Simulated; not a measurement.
# BaIrO3, PBE with spin-orbit coupling: a self-consistent calculation at fixed positions

Program: an electronic-structure code (development build), plane waves with its own PAW datasets. The cell is strained, with displaced atoms. It was generated, and needn't be a real material.

## Input

Lengths are in Å, energies in eV and positions fractional. Keys for the starting density, mixing and convergence are left out.

```yaml
crystal:
  lattice:
    - [4.160782, 0.231146, 0.028149]
    - [0.231146, 3.936621, -0.029617]
    - [0.028149, -0.029617, 3.907313]
  atoms:
    - { symbol: Ba, position: [0.498078, 0.505621, 0.483417] }
    - { symbol: Ir, position: [0.997184, 0.006669, 0.99722], spin: 1, spin_axis: [0.99844, 0.05547, 0.00675] }
    - { symbol: O, position: [0.003617, 0.516275, 0.011616] }
    - { symbol: O, position: [0.501722, 0.014342, 0.001539] }
    - { symbol: O, position: [0.001425, 0.994463, 0.503713] }
kpoints:
  mp_grid: { grid: [4, 5, 5], shift: [0.0, 0.0, 0.5] }
magnetization:
  noncollinear: true
  spin_orbit: true
scf:
  occupations: { method: gaussian, width: 0.0777 }
hamiltonian:
  pseudopotentials: { kind: paw_fr }
  xc: pbe
basis:
  ecutwfc: 420
```

## Result

- Free energy: -19623.6164 eV per cell, -3924.7233 eV per atom (its zero depends on the PAW datasets)
- Energy extrapolated to zero smearing: -19623.6124 eV per cell
- Valence electrons: 45
- k-points at the start of the run: 100
- Spin: spinor wavefunctions, with every site's spin moment under 0.01 μB

Electrons near each atom are the smooth valence density's integral over a sphere (radii in Å: Ba 1.40, Ir 1.40, O 0.95). The spheres may overlap, only waves up to 11 Å⁻¹ are summed, and the values aren't ionic charges.

| Atom | Electrons |
|---|---|
| Ba 1 | 7.47 |
| Ir 2 | 16.49 |
| O 3 | 5.76 |
| O 4 | 5.69 |
| O 5 | 5.78 |

Long-wave Fourier components of the smooth valence density, as the integral over the cell of the density times exp(-iG·r), in electrons:

| h k l | d, Å | Re | Im |
|---|---|---|---|
| 1 0 0 | 4.140 | 12.0 | 0.04 |
| 0 1 0 | 3.917 | 11.9 | -0.09 |
| 0 0 1 | 3.907 | 12.0 | -0.63 |
| 1 1 0 | 3.023 | 8.87 | 0.82 |
| 1 0 1 | 2.863 | 8.05 | 0.51 |
| 1 0 -1 | 2.820 | 7.86 | -0.12 |
| 0 1 -1 | 2.789 | 7.75 | -1.43 |
| 0 1 1 | 2.744 | 7.61 | 0.25 |
| 1 -1 0 | 2.696 | 7.26 | -0.19 |
| 1 1 -1 | 2.392 | -5.59 | 0.29 |
| 1 1 1 | 2.389 | -5.51 | 0.94 |
| 1 -1 1 | 2.241 | -5.14 | 0.28 |
| 1 -1 -1 | 2.197 | -4.95 | -0.39 |
| 2 0 0 | 2.070 | 16.6 | -0.03 |

This state isn't known to be the ground state.
